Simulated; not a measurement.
# Pb2CoTeO6, r2SCAN: a self-consistent calculation at fixed positions

Program: an electronic-structure code (development build), plane waves with its own PAW datasets. The cell is strained, with displaced atoms. It was generated, and needn't be a real material.

## Input

Lengths are in Å, energies in eV and positions fractional. Keys for the starting density, mixing and convergence are left out.

```yaml
crystal:
  lattice:
    - [-2.848064, 2.869848, 4.047757]
    - [2.899822, -2.869313, 4.083988]
    - [2.851137, 2.872386, -4.047378]
  atoms:
    - { symbol: Pb, position: [0.259664, 0.75994, 0.515254] }
    - { symbol: Pb, position: [0.742432, 0.255118, 0.501709] }
    - { symbol: Co, position: [0.994975, 0.0006, 0.001953] }
    - { symbol: Te, position: [0.515443, 0.501085, 0.001243] }
    - { symbol: O, position: [0.261714, 0.270785, 0.531107] }
    - { symbol: O, position: [0.250779, 0.739803, 0.988092] }
    - { symbol: O, position: [0.717164, 0.715681, 0.460819] }
    - { symbol: O, position: [0.742445, 0.261209, 0.002088] }
    - { symbol: O, position: [0.258938, 0.271605, 0.017833] }
    - { symbol: O, position: [0.759084, 0.745737, 0.992042] }
kpoints:
  mp_grid: { grid: [4, 4, 5], shift: [0.0, 0.0, 0.0] }
magnetization:
  spin_polarized: false
scf:
  occupations: { method: fermi_dirac, width: 0.0131 }
  lower_state_search: "off"
hamiltonian:
  pseudopotentials: { kind: paw }
  xc: r2scan
basis:
  ecutwfc: 500
```

## Result

- Free energy: -39373.8995 eV per cell, -3937.3899 eV per atom (its zero depends on the PAW datasets)
- Energy extrapolated to zero smearing: -39373.8989 eV per cell
- Valence electrons: 97
- k-points at the start of the run: 42
- Spin: not polarised

Electrons near each atom are the smooth valence density's integral over a sphere (radii in Å: Pb 1.40, Co 1.39, Te 1.40, O 0.95). The spheres may overlap, only waves up to 11 Å⁻¹ are summed, and the values aren't ionic charges.

| Atom | Electrons |
|---|---|
| Pb 1 | 11.71 |
| Pb 2 | 11.72 |
| Co 3 | 16.48 |
| Te 4 | 15.06 |
| O 5 | 5.73 |
| O 6 | 5.66 |
| O 7 | 5.75 |
| O 8 | 5.76 |
| O 9 | 5.67 |
| O 10 | 5.70 |

Long-wave Fourier components of the smooth valence density, as its integral over the cell times exp(-iG·r), in electrons:

| h k l | d, Å | Re | Im |
|---|---|---|---|
| 0 1 0 | 4.723 | -0.65 | -0.02 |
| 1 0 0 | 4.691 | -0.32 | 1.46 |
| 0 1 -1 | 4.690 | 2.31 | 0.12 |
| 1 0 -1 | 4.667 | 2.05 | 1.61 |
| 1 1 -1 | 4.066 | 16.5 | 1.06 |
| 0 0 1 | 4.066 | 17.0 | 0.48 |
| 1 -1 0 | 4.061 | 16.6 | -1.31 |
| 1 1 0 | 2.888 | 27.0 | -1.11 |
| 0 2 -1 | 2.886 | 26.5 | 0.96 |
| 1 -1 -1 | 2.875 | 26.5 | 1.50 |
| 1 -1 1 | 2.871 | 26.4 | -1.96 |
| 1 1 -2 | 2.862 | 26.3 | 0.15 |
| 2 0 -1 | 2.861 | 26.1 | 1.41 |
| 1 2 -1 | 2.464 | 1.17 | 0.87 |

This state isn't known to be the ground state.
